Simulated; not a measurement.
# KClO3, LDA: a self-consistent calculation at fixed positions

Program: an electronic-structure code (development build), plane waves with its own PAW datasets. The cell is a known structure type with other elements put in, at an estimated volume, with no exact symmetry. It was generated, and needn't be a real material.

## Input

Lengths are in Å, energies in eV and positions fractional. Keys for the starting density, mixing and convergence are left out.

```yaml
crystal:
  lattice:
    - [4.42653164, 0.04562052, 0.0827702]
    - [0.35429087, 4.27781029, 0.09319823]
    - [0.39414153, 0.36915972, 4.41367083]
  atoms:
    - { symbol: K, position: [0.011983, 0.000951, 0.986884] }
    - { symbol: Cl, position: [0.4924, 0.497584, 0.513105] }
    - { symbol: O, position: [0.589132, 0.578058, 0.129148] }
    - { symbol: O, position: [0.1179, 0.59276, 0.597028] }
    - { symbol: O, position: [0.59411, 0.114176, 0.540086] }
kpoints:
  mp_grid: { grid: [4, 4, 4], shift: [0.5, 0.5, 0.5] }
magnetization:
  spin_polarized: false
scf:
  occupations: { method: fermi_dirac }
  lower_state_search: "off"
hamiltonian:
  pseudopotentials: { kind: paw }
  xc: lda
basis:
  ecutwfc: 420
```

## Result

- Free energy: -4200.6819 eV per cell, -840.1364 eV per atom (its zero depends on the PAW datasets)
- Energy extrapolated to zero smearing: -4200.6819 eV per cell
- Valence electrons: 34
- k-points at the start of the run: 32
- Spin: not polarised

Electrons near each atom are the smooth valence density's integral over a sphere (radii in Å: K 1.40, Cl 1.28, O 0.95). The spheres may overlap, only waves up to 11 Å⁻¹ are summed, and the values aren't ionic charges.

| Atom | Electrons |
|---|---|
| K 1 | 7.83 |
| Cl 2 | 7.05 |
| O 3 | 5.52 |
| O 4 | 5.55 |
| O 5 | 5.57 |

Long-wave Fourier components of the smooth valence density, as the integral over the cell of the density times exp(-iG·r), in electrons:

| h k l | d, Å | Re | Im |
|---|---|---|---|
| 0 0 1 | 4.397 | -3.78 | 1.42 |
| 1 0 0 | 4.387 | -3.01 | 1.49 |
| 0 1 0 | 4.252 | -3.04 | 1.81 |
| 1 0 1 | 3.271 | 10.1 | 5.48 |
| 0 1 1 | 3.227 | 6.66 | 4.13 |
| 1 1 0 | 3.187 | 8.67 | 4.58 |
| 1 0 -1 | 2.963 | 3.40 | -2.34 |
| 1 -1 0 | 2.935 | 3.56 | -0.39 |
| 0 1 -1 | 2.911 | 4.17 | 0.56 |
| 1 1 1 | 2.784 | -0.67 | -11.8 |
| 1 -1 -1 | 2.447 | 11.4 | 4.67 |
| 1 -1 1 | 2.436 | 10.5 | -5.68 |
| 1 1 -1 | 2.416 | 9.92 | -7.40 |
| 0 0 2 | 2.199 | 8.90 | -7.88 |

This state isn't known to be the ground state.
